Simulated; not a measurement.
# Ge2CsAl2, PBE: a self-consistent calculation at fixed positions

Program: an electronic-structure code (development build), plane waves with its own PAW datasets. The cell is a known structure type with other elements put in, then strained and with its atoms displaced. It was generated, and needn't be a real material.

## Input

Lengths are in Å, energies in eV and positions fractional. Keys for the starting density, mixing and convergence are left out.

```yaml
crystal:
  lattice:
    - [0.061086, 4.41798, -0.100218]
    - [4.181438, 0.061086, -0.142662]
    - [2.350563, 2.400614, -7.453988]
  atoms:
    - { symbol: Ge, position: [0.254152, 0.38361, 0.289794] }
    - { symbol: Ge, position: [0.689697, 0.557422, 0.754388] }
    - { symbol: Cs, position: [0.0106, 0.985936, 0.998941] }
    - { symbol: Al, position: [0.770484, 0.223003, 0.482611] }
    - { symbol: Al, position: [0.243006, 0.677143, 0.533787] }
kpoints:
  mp_grid: { grid: [4, 5, 3], shift: [0.0, 0.5, 0.5] }
magnetization:
  spin_polarized: false
scf:
  occupations: { method: fermi_dirac }
  lower_state_search: "off"
hamiltonian:
  pseudopotentials: { kind: paw }
  xc: pbe
basis:
  ecutwfc: 420
```

## Result

- Free energy: -15334.7924 eV per cell, -3066.9585 eV per atom (its zero depends on the PAW datasets)
- Energy extrapolated to zero smearing: -15334.7638 eV per cell
- Valence electrons: 43
- k-points at the start of the run: 31
- Spin: not polarised

Electrons near each atom are the smooth valence density's integral over a sphere (radii in Å: Ge 1.40, Cs 1.40, Al 1.40). The spheres may overlap, only waves up to 11 Å⁻¹ are summed, and the values aren't ionic charges.

| Atom | Electrons |
|---|---|
| Ge 1 | 12.99 |
| Ge 2 | 12.80 |
| Cs 3 | 6.73 |
| Al 4 | 2.09 |
| Al 5 | 1.96 |

Long-wave Fourier components of the smooth valence density, as its integral over the cell times exp(-iG·r), in electrons:

| h k l | d, Å | Re | Im |
|---|---|---|---|
| 0 0 1 | 7.315 | -0.09 | 0.67 |
| 1 0 1 | 4.277 | -16.7 | -1.13 |
| 1 0 0 | 4.176 | 0.59 | -1.18 |
| 0 1 1 | 4.084 | -4.75 | 0.04 |
| 0 1 0 | 3.947 | -14.4 | -3.22 |
| 0 0 2 | 3.658 | -14.2 | 5.59 |
| 1 0 2 | 3.345 | 11.8 | -0.96 |
| 0 1 2 | 3.277 | 22.9 | -1.37 |
| 1 0 -1 | 3.204 | 21.9 | 5.94 |
| 0 1 -1 | 3.075 | 14.8 | 4.16 |
| 1 1 1 | 3.073 | 20.8 | 4.12 |
| 1 -1 0 | 2.994 | 15.2 | -0.21 |
| 1 1 2 | 2.915 | 5.96 | 0.41 |
| 1 -1 -1 | 2.787 | -11.7 | -2.51 |

This state isn't known to be the ground state.
